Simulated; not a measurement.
# Al2Pb2Te8, r2SCAN: a self-consistent calculation at fixed positions

Program: an electronic-structure code (development build), plane waves with its own PAW datasets. The cell is a known structure type with other elements put in, at an estimated volume. It was generated, and needn't be a real material.

## Input

Lengths are in Å, energies in eV and positions fractional. Keys for the starting density, mixing and convergence are left out.

```yaml
crystal:
  lattice:
    - [6.694161, 0.0, 0.0]
    - [0.0, 6.694161, 0.0]
    - [0.0, 0.0, 8.756353]
  atoms:
    - { symbol: Al, position: [0.25, 0.25, 0.5] }
    - { symbol: Al, position: [0.75, 0.75, 0.5] }
    - { symbol: Pb, position: [0.25, 0.25, 0.0] }
    - { symbol: Pb, position: [0.75, 0.75, 0.0] }
    - { symbol: Te, position: [0.60843, 0.10843, 0.29229] }
    - { symbol: Te, position: [0.39157, 0.60843, 0.29229] }
    - { symbol: Te, position: [0.89157, 0.39157, 0.29229] }
    - { symbol: Te, position: [0.10843, 0.89157, 0.29229] }
    - { symbol: Te, position: [0.60843, 0.39157, 0.70771] }
    - { symbol: Te, position: [0.39157, 0.89157, 0.70771] }
    - { symbol: Te, position: [0.89157, 0.10843, 0.70771] }
    - { symbol: Te, position: [0.10843, 0.60843, 0.70771] }
kpoints:
  mp_grid: { grid: [3, 3, 2], shift: [0.5, 0.5, 0.5] }
magnetization:
  spin_polarized: false
scf:
  occupations: { method: gaussian, width: 0.1447 }
  lower_state_search: "off"
hamiltonian:
  pseudopotentials: { kind: paw }
  xc: r2scan
basis:
  ecutwfc: 500
```

## Result

- Free energy: -80880.6184 eV per cell, -6740.0515 eV per atom (its zero depends on the PAW datasets)
- Energy extrapolated to zero smearing: -80880.5577 eV per cell
- Valence electrons: 162
- k-points at the start of the run: 3
- Spin: not polarised

Electrons near each atom are the smooth valence density's integral over a sphere (radii in Å: Al 1.40, Pb 1.40, Te 1.40). The spheres may overlap, only waves up to 11 Å⁻¹ are summed, and the values aren't ionic charges.

| Atom | Electrons |
|---|---|
| Al 1 | 1.64 |
| Al 2 | 1.64 |
| Pb 3 | 11.75 |
| Pb 4 | 11.75 |
| Te 5 | 14.08 |
| Te 6 | 14.08 |
| Te 7 | 14.08 |
| Te 8 | 14.08 |
| Te 9 | 14.08 |
| Te 10 | 14.08 |
| Te 11 | 14.08 |
| Te 12 | 14.08 |

Long-wave Fourier components of the smooth valence density, as its integral over the cell times exp(-iG·r), in electrons:

| h k l | d, Å | Re | Im |
|---|---|---|---|
| 0 0 1 | 8.756 | -10.6 | 0.00 |
| 1 1 0 | 4.734 | 16.1 | 0.00 |
| 1 -1 0 | 4.734 | -16.1 | 0.00 |
| 0 0 2 | 4.378 | -60.9 | 0.00 |
| 1 1 1 | 4.164 | -26.7 | 0.00 |
| 1 1 -1 | 4.164 | -26.7 | 0.00 |
| 1 -1 1 | 4.164 | 26.7 | 0.00 |
| 1 -1 -1 | 4.164 | 26.7 | 0.00 |
| 0 2 0 | 3.347 | -0.73 | 0.00 |
| 2 0 0 | 3.347 | -0.73 | 0.00 |
| 1 1 2 | 3.214 | -43.9 | 0.00 |
| 1 1 -2 | 3.214 | -43.9 | 0.00 |
| 1 -1 2 | 3.214 | 43.9 | 0.00 |
| 1 -1 -2 | 3.214 | 43.9 | 0.00 |

This state isn't known to be the ground state.
